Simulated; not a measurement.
# Nb4Te15Sb, a composed functional: a self-consistent calculation at fixed positions

Program: an electronic-structure code (development build), plane waves with its own PAW datasets. The cell is a crystal's, with a point defect. It was generated, and needn't be a real material.

## Input

Lengths are in Å, energies in eV and positions fractional. Keys for the starting density, mixing and convergence are left out.

```yaml
crystal:
  lattice:
    - [6.711504, 0.046488, -7.010544]
    - [0.006914, 6.66707, -0.037612]
    - [6.664467, -0.03266, 6.965838]
  atoms:
    - { symbol: Nb, position: [0.372502, 0.996381, 0.617216] }
    - { symbol: Nb, position: [0.877587, 0.995833, 0.128478] }
    - { symbol: Nb, position: [0.118064, 0.986811, 0.87436] }
    - { symbol: Nb, position: [0.619179, 0.992382, 0.376332] }
    - { symbol: Te, position: [0.125554, 0.100981, 0.121089] }
    - { symbol: Te, position: [0.62023, 0.090084, 0.617157] }
    - { symbol: Te, position: [0.448948, 0.246353, 0.453431] }
    - { symbol: Te, position: [0.94901, 0.238717, 0.952631] }
    - { symbol: Te, position: [0.385781, 0.906346, 0.380747] }
    - { symbol: Sb, position: [0.879211, 0.902051, 0.879638] }
    - { symbol: Te, position: [0.0376, 0.768502, 0.036067] }
    - { symbol: Te, position: [0.548442, 0.76229, 0.54874] }
    - { symbol: Te, position: [0.366254, 0.900881, 0.863004] }
    - { symbol: Te, position: [0.869611, 0.904952, 0.364704] }
    - { symbol: Te, position: [0.203264, 0.759172, 0.702105] }
    - { symbol: Te, position: [0.709399, 0.767825, 0.206693] }
    - { symbol: Te, position: [0.138184, 0.107989, 0.629459] }
    - { symbol: Te, position: [0.62905, 0.101042, 0.127776] }
    - { symbol: Te, position: [0.288051, 0.242264, 0.791195] }
    - { symbol: Te, position: [0.791193, 0.237874, 0.299169] }
kpoints:
  mp_grid: { grid: [2, 3, 2], shift: [0.5, 0.5, 0.5] }
magnetization:
  spin_polarized: false
scf:
  occupations: { method: fermi_dirac }
  lower_state_search: "off"
hamiltonian:
  pseudopotentials: { kind: paw }
  xc: { exchange: pbe, correlation: lyp }
basis:
  ecutwfc: 420
```

## Result

- Free energy: -129259.9644 eV per cell, -6462.9982 eV per atom (its zero depends on the PAW datasets)
- Energy extrapolated to zero smearing: -129259.7141 eV per cell
- Valence electrons: 307
- k-points at the start of the run: 6
- Spin: not polarised

Electrons near each atom are the smooth valence density's integral over a sphere (radii in Å: Nb 1.40, Te 1.40, Sb 1.40). The spheres may overlap, only waves up to 11 Å⁻¹ are summed, and the values aren't ionic charges.

| Atom | Electrons |
|---|---|
| Nb 1 | 13.19 |
| Nb 2 | 13.16 |
| Nb 3 | 13.13 |
| Nb 4 | 13.20 |
| Te 5 | 14.69 |
| Te 6 | 14.86 |
| Te 7 | 14.79 |
| Te 8 | 14.76 |
| Te 9 | 14.99 |
| Sb 10 | 14.01 |
| Te 11 | 15.10 |
| Te 12 | 14.95 |
| Te 13 | 14.84 |
| Te 14 | 14.98 |
| Te 15 | 14.87 |
| Te 16 | 14.99 |
| Te 17 | 14.94 |
| Te 18 | 14.77 |
| Te 19 | 14.87 |
| Te 20 | 14.83 |

Long-wave Fourier components of the smooth valence density, as its integral over the cell times exp(-iG·r), in electrons:

| h k l | d, Å | Re | Im |
|---|---|---|---|
| 1 0 0 | 9.696 | -0.41 | -0.46 |
| 0 0 1 | 9.631 | -2.56 | 0.17 |
| 1 0 -1 | 6.988 | 0.54 | 0.52 |
| 1 0 1 | 6.688 | 149 | 2.92 |
| 0 1 0 | 6.667 | 144 | 0.38 |
| 1 1 0 | 5.517 | -2.62 | 0.80 |
| 0 1 -1 | 5.498 | 0.85 | 2.58 |
| 1 -1 0 | 5.470 | 1.40 | 0.67 |
| 0 1 1 | 5.465 | -2.05 | -1.37 |
| 1 1 -1 | 4.851 | 1.76 | 0.95 |
| 2 0 0 | 4.848 | -2.26 | 0.30 |
| 0 0 2 | 4.816 | -0.43 | 0.22 |
| 1 -1 -1 | 4.797 | 1.04 | -0.17 |
| 1 1 1 | 4.726 | 55.4 | 2.72 |

This state isn't known to be the ground state.
